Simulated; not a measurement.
# Cl2As4Cu2, PBE: a self-consistent calculation at fixed positions

Program: an electronic-structure code (development build), plane waves with its own PAW datasets. The cell is a known structure type with other elements put in, at an estimated volume. It was generated, and needn't be a real material.

## Input

Lengths are in Å, energies in eV and positions fractional. Keys for the starting density, mixing and convergence are left out.

```yaml
crystal:
  lattice:
    - [3.853711, 0.0, 0.0]
    - [0.0, 3.853711, 0.0]
    - [0.0, 0.0, 9.780978]
  atoms:
    - { symbol: Cl, position: [0.25, 0.25, 0.23803] }
    - { symbol: Cl, position: [0.75, 0.75, 0.76197] }
    - { symbol: As, position: [0.75, 0.25, 0.0] }
    - { symbol: As, position: [0.25, 0.75, 0.0] }
    - { symbol: As, position: [0.75, 0.75, 0.34006] }
    - { symbol: As, position: [0.25, 0.25, 0.65994] }
    - { symbol: Cu, position: [0.75, 0.25, 0.5] }
    - { symbol: Cu, position: [0.25, 0.75, 0.5] }
kpoints:
  mp_grid: { grid: [5, 5, 2], shift: [0.5, 0.5, 0.5] }
magnetization:
  spin_polarized: false
scf:
  occupations: { method: fermi_dirac }
  lower_state_search: "off"
hamiltonian:
  pseudopotentials: { kind: paw }
  xc: pbe
basis:
  ecutwfc: 420
```

## Result

- Free energy: -34830.9456 eV per cell, -4353.8682 eV per atom (its zero depends on the PAW datasets)
- Energy extrapolated to zero smearing: -34830.8616 eV per cell
- Valence electrons: 112
- k-points at the start of the run: 6
- Spin: not polarised

Electrons near each atom are the smooth valence density's integral over a sphere (radii in Å: Cl 1.28, As 1.40, Cu 1.40). The spheres may overlap, only waves up to 11 Å⁻¹ are summed, and the values aren't ionic charges.

| Atom | Electrons |
|---|---|
| Cl 1 | 6.13 |
| Cl 2 | 6.13 |
| As 3 | 13.74 |
| As 4 | 13.74 |
| As 5 | 13.92 |
| As 6 | 13.92 |
| Cu 7 | 18.66 |
| Cu 8 | 18.66 |

Long-wave Fourier components of the smooth valence density, as its integral over the cell times exp(-iG·r), in electrons:

| h k l | d, Å | Re | Im |
|---|---|---|---|
| 0 0 1 | 9.781 | -22.7 | 0.00 |
| 0 0 2 | 4.891 | 37.8 | 0.00 |
| 0 1 1 | 3.586 | 10.2 | 0.00 |
| 0 1 -1 | 3.586 | -10.2 | 0.00 |
| 1 0 1 | 3.586 | 10.2 | 0.00 |
| 1 0 -1 | 3.586 | -10.2 | 0.00 |
| 0 0 3 | 3.260 | 9.97 | 0.00 |
| 0 1 2 | 3.027 | -19.2 | 0.00 |
| 0 1 -2 | 3.027 | 19.2 | 0.00 |
| 1 0 2 | 3.027 | -19.2 | 0.00 |
| 1 0 -2 | 3.027 | 19.2 | 0.00 |
| 1 1 0 | 2.725 | 21.6 | 0.00 |
| 1 -1 0 | 2.725 | -21.6 | 0.00 |
| 1 1 1 | 2.625 | 0.26 | 0.00 |

This state isn't known to be the ground state.
